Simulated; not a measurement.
# ScS, a composed functional: a self-consistent calculation at fixed positions

Program: an electronic-structure code (development build), plane waves with its own PAW datasets. The system is an isolated atom, molecule or cluster in a periodic box.

## Input

Lengths are in Å, energies in eV and positions fractional. Keys for the starting density, mixing and convergence are left out.

```yaml
crystal:
  lattice:
    - [14.570237, 0.0, 0.0]
    - [0.0, 11.683273, 0.0]
    - [0.0, 0.0, 9.206693]
  atoms:
    - { symbol: Sc, position: [0.240358, 0.659827, 0.669322] }
    - { symbol: S, position: [0.487238, 0.610653, 0.622254] }
kpoints:
  mp_grid: { grid: [1, 1, 1], shift: [0.0, 0.0, 0.0] }
magnetization:
  spin_polarized: false
scf:
  occupations: { method: fermi_dirac }
  lower_state_search: "off"
hamiltonian:
  pseudopotentials: { kind: paw }
  xc: { exchange: { b88: 0.2, pbe: 0.8 }, correlation: pbe }
basis:
  ecutwfc: 420
```

## Result

- Free energy: -3033.4857 eV per cell, -1516.7429 eV per atom (its zero depends on the PAW datasets)
- Energy extrapolated to zero smearing: -3033.2398 eV per cell
- Valence electrons: 17
- k-points at the start of the run: 1
- Spin: not polarised

Electrons near each atom are the smooth valence density's integral over a sphere (radii in Å: Sc 1.40, S 1.32). The spheres may overlap, only waves up to 11 Å⁻¹ are summed, and the values aren't ionic charges.

| Atom | Electrons |
|---|---|
| Sc 1 | 9.14 |
| S 2 | 4.84 |

Long-wave Fourier components of the smooth valence density, as its integral over the cell times exp(-iG·r), in electrons:

| h k l | d, Å | Re | Im |
|---|---|---|---|
| 1 0 0 | 14.570 | -5.57 | -10.7 |
| 0 1 0 | 11.683 | -10.0 | 12.3 |
| 0 0 1 | 9.207 | -8.91 | 12.6 |
| 1 1 0 | 9.115 | 12.7 | 2.40 |
| 1 -1 0 | 9.115 | -4.42 | 8.85 |
| 1 0 1 | 7.783 | 12.3 | 1.58 |
| 1 0 -1 | 7.783 | -4.90 | 8.33 |
| 2 0 0 | 7.285 | -3.93 | -0.14 |
| 0 1 1 | 7.231 | -3.87 | -13.6 |
| 0 1 -1 | 7.231 | 14.7 | 0.95 |
| 1 1 1 | 6.477 | -9.24 | 8.97 |
| 1 1 -1 | 6.477 | -4.08 | -9.87 |
| 1 -1 1 | 6.477 | -5.23 | -9.18 |
| 1 -1 -1 | 6.477 | 7.66 | -0.43 |

This state isn't known to be the ground state.
